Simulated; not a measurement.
# Ge4Au4Ca4, PBEsol: a self-consistent calculation at fixed positions

Program: an electronic-structure code (development build), plane waves with its own PAW datasets. The cell is a known structure type with other elements put in, then strained and with its atoms displaced. It was generated, and needn't be a real material.

## Input

Lengths are in Å, energies in eV and positions fractional. Keys for the starting density, mixing and convergence are left out.

```yaml
crystal:
  lattice:
    - [7.335379, -0.091073, -0.068979]
    - [-0.056805, 4.667497, -0.06486]
    - [-0.073251, -0.110428, 7.740952]
  atoms:
    - { symbol: Ge, position: [0.176527, 0.239319, 0.105081] }
    - { symbol: Ge, position: [0.321162, 0.767422, 0.553732] }
    - { symbol: Ge, position: [0.675551, 0.232102, 0.416138] }
    - { symbol: Ge, position: [0.822652, 0.858091, 0.919466] }
    - { symbol: Au, position: [0.309699, 0.218803, 0.399126] }
    - { symbol: Au, position: [0.207709, 0.726971, 0.895471] }
    - { symbol: Au, position: [0.749778, 0.21549, 0.078241] }
    - { symbol: Au, position: [0.673499, 0.737678, 0.593671] }
    - { symbol: Ca, position: [0.019547, 0.330746, 0.702409] }
    - { symbol: Ca, position: [0.466176, 0.743975, 0.171571] }
    - { symbol: Ca, position: [0.546677, 0.186864, 0.796344] }
    - { symbol: Ca, position: [0.960145, 0.787203, 0.317844] }
kpoints:
  mp_grid: { grid: [3, 4, 3], shift: [0.0, 0.0, 0.5] }
magnetization:
  spin_polarized: false
scf:
  occupations: { method: fermi_dirac, width: 0.1306 }
  lower_state_search: "off"
hamiltonian:
  pseudopotentials: { kind: paw }
  xc: pbesol
basis:
  ecutwfc: 420
```

## Result

- Free energy: -76222.7228 eV per cell, -6351.8936 eV per atom (its zero depends on the PAW datasets)
- Energy extrapolated to zero smearing: -76222.5787 eV per cell
- Valence electrons: 172
- k-points at the start of the run: 19
- Spin: not polarised

Electrons near each atom are the smooth valence density's integral over a sphere (radii in Å: Ge 1.40, Au 1.40, Ca 1.40). The spheres may overlap, only waves up to 11 Å⁻¹ are summed, and the values aren't ionic charges.

| Atom | Electrons |
|---|---|
| Ge 1 | 12.86 |
| Ge 2 | 12.99 |
| Ge 3 | 12.93 |
| Ge 4 | 13.35 |
| Au 5 | 18.01 |
| Au 6 | 17.83 |
| Au 7 | 18.19 |
| Au 8 | 17.96 |
| Ca 9 | 8.49 |
| Ca 10 | 8.51 |
| Ca 11 | 8.66 |
| Ca 12 | 8.44 |

Long-wave Fourier components of the smooth valence density, as its integral over the cell times exp(-iG·r), in electrons:

| h k l | d, Å | Re | Im |
|---|---|---|---|
| 0 0 1 | 7.738 | -0.73 | -1.02 |
| 1 0 0 | 7.333 | -9.65 | 1.55 |
| 1 0 -1 | 5.375 | 25.3 | 1.00 |
| 1 0 1 | 5.272 | 18.1 | 5.62 |
| 0 1 0 | 4.665 | 14.4 | -0.77 |
| 0 1 -1 | 4.046 | 33.2 | 0.89 |
| 1 -1 0 | 3.981 | -7.80 | 7.52 |
| 0 1 1 | 3.946 | -22.5 | -7.41 |
| 1 1 0 | 3.892 | 2.11 | 9.91 |
| 0 0 2 | 3.869 | 24.1 | 3.10 |
| 2 0 0 | 3.666 | -45.9 | -8.61 |
| 1 -1 1 | 3.560 | -15.9 | 0.95 |
| 1 1 -1 | 3.526 | 16.1 | 13.6 |
| 1 -1 -1 | 3.520 | -1.71 | 18.8 |

This state isn't known to be the ground state.
